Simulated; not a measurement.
# DyBa2HO6, r2SCAN: a self-consistent calculation at fixed positions

Program: an electronic-structure code (development build), plane waves with its own PAW datasets. The cell is a known structure type with other elements put in, at an estimated volume. It was generated, and needn't be a real material.

## Input

Lengths are in Å, energies in eV and positions fractional. Keys for the starting density, mixing and convergence are left out.

```yaml
crystal:
  lattice:
    - [0.0, 4.092011, 4.092011]
    - [4.092011, 0.0, 4.092011]
    - [4.092011, 4.092011, 0.0]
  atoms:
    - { symbol: Dy, position: [0.5, 0.5, 0.5] }
    - { symbol: Ba, position: [0.25, 0.25, 0.25] }
    - { symbol: Ba, position: [0.75, 0.75, 0.75] }
    - { symbol: H, position: [0.0, 0.0, 0.0] }
    - { symbol: O, position: [0.765, 0.235, 0.235] }
    - { symbol: O, position: [0.235, 0.765, 0.235] }
    - { symbol: O, position: [0.235, 0.765, 0.765] }
    - { symbol: O, position: [0.765, 0.235, 0.765] }
    - { symbol: O, position: [0.235, 0.235, 0.765] }
    - { symbol: O, position: [0.765, 0.765, 0.235] }
kpoints:
  mp_grid: { grid: [4, 4, 4], shift: [0.0, 0.0, 0.0] }
magnetization:
  spin_polarized: false
scf:
  occupations: { method: fermi_dirac, width: 0.0422 }
  lower_state_search: standard
hamiltonian:
  pseudopotentials: { kind: paw }
  xc: r2scan
basis:
  ecutwfc: 500
```

## Result

- Free energy: -25969.8309 eV per cell, -2596.9831 eV per atom (its zero depends on the PAW datasets)
- Energy extrapolated to zero smearing: -25969.8013 eV per cell
- Valence electrons: 77
- k-points at the start of the run: 8
- Spin: not polarised

Electrons near each atom are the smooth valence density's integral over a sphere (radii in Å: Dy 1.40, Ba 1.40, H 0.66, O 0.95). The spheres may overlap, only waves up to 11 Å⁻¹ are summed, and the values aren't ionic charges.

| Atom | Electrons |
|---|---|
| Dy 1 | 18.31 |
| Ba 2 | 7.38 |
| Ba 3 | 7.38 |
| H 4 | 0.29 |
| O 5 | 5.51 |
| O 6 | 5.51 |
| O 7 | 5.51 |
| O 8 | 5.51 |
| O 9 | 5.51 |
| O 10 | 5.51 |

Long-wave Fourier components of the smooth valence density, as its integral over the cell times exp(-iG·r), in electrons:

| h k l | d, Å | Re | Im |
|---|---|---|---|
| 0 0 1 | 4.725 | -12.2 | 0.00 |
| 0 1 0 | 4.725 | -12.2 | 0.00 |
| 1 0 0 | 4.725 | -12.2 | 0.00 |
| 1 1 1 | 4.725 | -12.2 | 0.00 |
| 0 1 1 | 4.092 | 15.4 | 0.00 |
| 1 0 1 | 4.092 | 15.4 | 0.00 |
| 1 1 0 | 4.092 | 15.4 | 0.00 |
| 0 1 -1 | 2.893 | 10.5 | 0.00 |
| 1 0 -1 | 2.893 | 10.5 | 0.00 |
| 1 1 2 | 2.893 | 10.5 | 0.00 |
| 1 -1 0 | 2.893 | 10.5 | 0.00 |
| 1 2 1 | 2.893 | 10.5 | 0.00 |
| 2 1 1 | 2.893 | 10.5 | 0.00 |
| 0 1 2 | 2.468 | -11.1 | 0.00 |

This state isn't known to be the ground state.
